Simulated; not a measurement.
# ClLuO3Bi2, a composed functional: a self-consistent calculation at fixed positions

Program: an electronic-structure code (development build), plane waves with its own PAW datasets. The cell is a crystal's, with a point defect. It was generated, and needn't be a real material.

## Input

Lengths are in Å, energies in eV and positions fractional. Keys for the starting density, mixing and convergence are left out.

```yaml
crystal:
  lattice:
    - [3.87936, -0.022766, -0.047426]
    - [-0.022766, 3.947115, -0.027739]
    - [-0.109857, -0.064253, 8.884504]
  atoms:
    - { symbol: Cl, position: [0.064046, 0.042384, 0.493896] }
    - { symbol: Lu, position: [0.995954, 0.017471, 0.007786] }
    - { symbol: O, position: [0.93223, 0.452923, 0.86086] }
    - { symbol: O, position: [0.539345, 0.027389, 0.145632] }
    - { symbol: O, position: [0.985355, 0.49582, 0.139231] }
    - { symbol: Bi, position: [0.483335, 0.432966, 0.678616] }
    - { symbol: Bi, position: [0.466736, 0.483506, 0.291655] }
kpoints:
  mp_grid: { grid: [5, 5, 2], shift: [0.0, 0.0, 0.5] }
magnetization:
  spin_polarized: false
scf:
  occupations: { method: fermi_dirac, width: 0.0635 }
  lower_state_search: "off"
hamiltonian:
  pseudopotentials: { kind: paw }
  xc: { exchange: { b88: 0.54, rpbe: 0.46 }, correlation: pbesol }
basis:
  ecutwfc: 420
```

## Result

- Free energy: -42459.5670 eV per cell, -6065.6524 eV per atom (its zero depends on the PAW datasets)
- Energy extrapolated to zero smearing: -42459.5555 eV per cell
- Valence electrons: 80
- k-points at the start of the run: 25
- Spin: not polarised

Electrons near each atom are the smooth valence density's integral over a sphere (radii in Å: Cl 1.28, Lu 1.40, O 0.95, Bi 1.40). The spheres may overlap, only waves up to 11 Å⁻¹ are summed, and the values aren't ionic charges.

| Atom | Electrons |
|---|---|
| Cl 1 | 6.23 |
| Lu 2 | 22.95 |
| O 3 | 5.59 |
| O 4 | 5.67 |
| O 5 | 5.67 |
| Bi 6 | 12.67 |
| Bi 7 | 12.63 |

Long-wave Fourier components of the smooth valence density, as its integral over the cell times exp(-iG·r), in electrons:

| h k l | d, Å | Re | Im |
|---|---|---|---|
| 0 0 1 | 8.882 | 18.7 | -6.84 |
| 0 0 2 | 4.441 | 6.21 | -9.90 |
| 0 1 0 | 3.947 | 0.09 | -11.0 |
| 1 0 0 | 3.878 | 9.13 | -0.53 |
| 0 1 -1 | 3.626 | 14.6 | 2.89 |
| 0 1 1 | 3.587 | 20.0 | -4.10 |
| 1 0 -1 | 3.587 | 25.7 | 2.75 |
| 1 0 1 | 3.522 | 23.0 | 8.05 |
| 0 1 -2 | 2.971 | 33.3 | 4.28 |
| 0 0 3 | 2.961 | 14.5 | -1.06 |
| 1 0 -2 | 2.958 | 31.2 | -4.36 |
| 0 1 2 | 2.929 | 29.6 | -3.59 |
| 1 0 2 | 2.886 | 30.4 | 4.91 |
| 1 -1 0 | 2.783 | 20.6 | -0.20 |

This state isn't known to be the ground state.
